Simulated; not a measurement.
# Pd2In8Ca2, r2SCAN: a self-consistent calculation at fixed positions

Program: an electronic-structure code (development build), plane waves with its own PAW datasets. The cell is a known structure type with other elements put in, at an estimated volume. It was generated, and needn't be a real material.

## Input

Lengths are in Å, energies in eV and positions fractional. Keys for the starting density, mixing and convergence are left out.

```yaml
crystal:
  lattice:
    - [4.399309, 0.0, 0.0]
    - [2.199655, -8.271321, 0.0]
    - [0.0, 0.0, -7.291198]
  atoms:
    - { symbol: Pd, position: [0.776, 0.448, 0.75] }
    - { symbol: Pd, position: [0.224, 0.552, 0.25] }
    - { symbol: In, position: [0.927, 0.146, 0.75] }
    - { symbol: In, position: [0.073, 0.854, 0.25] }
    - { symbol: In, position: [0.5, 0.0, 0.0] }
    - { symbol: In, position: [0.5, 0.0, 0.5] }
    - { symbol: Ca, position: [0.118, 0.764, 0.75] }
    - { symbol: Ca, position: [0.882, 0.236, 0.25] }
    - { symbol: In, position: [0.3154, 0.3692, 0.953] }
    - { symbol: In, position: [0.6846, 0.6308, 0.453] }
    - { symbol: In, position: [0.6846, 0.6308, 0.047] }
    - { symbol: In, position: [0.3154, 0.3692, 0.547] }
kpoints:
  mp_grid: { grid: [4, 2, 3], shift: [0.0, 0.0, 0.0] }
magnetization:
  spin_polarized: false
scf:
  occupations: { method: fermi_dirac, width: 0.0282 }
  lower_state_search: "off"
hamiltonian:
  pseudopotentials: { kind: paw }
  xc: r2scan
basis:
  ecutwfc: 500
```

## Result

- Free energy: -62515.2168 eV per cell, -5209.6014 eV per atom (its zero depends on the PAW datasets)
- Energy extrapolated to zero smearing: -62515.2097 eV per cell
- Valence electrons: 160
- k-points at the start of the run: 12
- Spin: not polarised

Electrons near each atom are the smooth valence density's integral over a sphere (radii in Å: Pd 1.40, In 1.40, Ca 1.40). The spheres may overlap, only waves up to 11 Å⁻¹ are summed, and the values aren't ionic charges.

| Atom | Electrons |
|---|---|
| Pd 1 | 17.60 |
| Pd 2 | 17.60 |
| In 3 | 11.59 |
| In 4 | 11.59 |
| In 5 | 11.48 |
| In 6 | 11.48 |
| Ca 7 | 8.42 |
| Ca 8 | 8.42 |
| In 9 | 11.62 |
| In 10 | 11.62 |
| In 11 | 11.62 |
| In 12 | 11.62 |

Long-wave Fourier components of the smooth valence density, as its integral over the cell times exp(-iG·r), in electrons:

| h k l | d, Å | Re | Im |
|---|---|---|---|
| 0 1 0 | 8.271 | -24.6 | 0.00 |
| 0 1 1 | 5.470 | 20.4 | 0.00 |
| 0 1 -1 | 5.470 | -20.4 | 0.00 |
| 1 0 0 | 4.252 | -2.34 | 0.00 |
| 1 1 0 | 4.252 | -2.33 | 0.00 |
| 0 2 0 | 4.136 | 20.2 | 0.00 |
| 1 0 1 | 3.673 | -16.2 | 0.00 |
| 1 0 -1 | 3.673 | 16.2 | 0.00 |
| 1 1 1 | 3.673 | 16.2 | 0.00 |
| 1 1 -1 | 3.673 | -16.2 | 0.00 |
| 0 0 2 | 3.646 | -10.4 | 0.00 |
| 0 2 1 | 3.597 | -11.6 | 0.00 |
| 0 2 -1 | 3.597 | 11.6 | 0.00 |
| 1 -1 0 | 3.439 | -1.26 | 0.00 |

This state isn't known to be the ground state.
